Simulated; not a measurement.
# RbO2Yb, PBE: a self-consistent calculation at fixed positions

Program: an electronic-structure code (development build), plane waves with its own PAW datasets. The cell matches entry 1528052 of the Crystallography Open Database, at 1.013 times its volume per atom.

## Input

Lengths are in Å, energies in eV and positions fractional. Keys for the starting density, mixing and convergence are left out.

```yaml
crystal:
  lattice:
    - [1.712136, 2.965501, 0.0]
    - [-1.712136, 2.965501, 0.0]
    - [0.0, -1.977, 6.440173]
  atoms:
    - { symbol: Rb, position: [0.0, 0.0, 0.0] }
    - { symbol: O, position: [0.223, 0.223, 0.669] }
    - { symbol: O, position: [0.777, 0.777, 0.331] }
    - { symbol: Yb, position: [0.5, 0.5, 0.5] }
kpoints:
  mp_grid: { grid: [6, 6, 3], shift: [0.5, 0.5, 0.5] }
magnetization:
  spin_polarized: false
scf:
  occupations: { method: fermi_dirac }
  lower_state_search: "off"
hamiltonian:
  pseudopotentials: { kind: paw }
  xc: pbe
basis:
  ecutwfc: 420
```

## Result

- Free energy: -18201.4535 eV per cell, -4550.3634 eV per atom (its zero depends on the PAW datasets)
- Energy extrapolated to zero smearing: -18201.3377 eV per cell
- Valence electrons: 45
- k-points at the start of the run: 33
- Spin: not polarised

Electrons near each atom are the smooth valence density's integral over a sphere (radii in Å: Rb 1.40, O 0.95, Yb 1.40). The spheres may overlap, only waves up to 11 Å⁻¹ are summed, and the values aren't ionic charges.

| Atom | Electrons |
|---|---|
| Rb 1 | 7.53 |
| O 2 | 5.67 |
| O 3 | 5.67 |
| Yb 4 | 22.24 |

Long-wave Fourier components of the smooth valence density, as the integral over the cell of the density times exp(-iG·r), in electrons:

| h k l | d, Å | Re | Im |
|---|---|---|---|
| 0 0 1 | 6.440 | -20.0 | 0.00 |
| 0 0 2 | 3.220 | 16.5 | 0.00 |
| 0 1 0 | 2.931 | -10.5 | 0.00 |
| 1 0 0 | 2.931 | -10.5 | 0.00 |
| 1 1 -1 | 2.931 | -10.5 | 0.00 |
| 1 0 -1 | 2.835 | 11.4 | 0.00 |
| 1 1 0 | 2.835 | 11.4 | 0.00 |
| 0 1 -1 | 2.835 | 11.4 | 0.00 |
| 0 1 1 | 2.527 | 24.1 | 0.00 |
| 1 0 1 | 2.527 | 24.1 | 0.00 |
| 1 1 -2 | 2.527 | 24.1 | 0.00 |
| 1 0 -2 | 2.353 | -5.49 | 0.00 |
| 1 1 1 | 2.353 | -5.49 | 0.00 |
| 0 1 -2 | 2.353 | -5.49 | 0.00 |

This state isn't known to be the ground state.
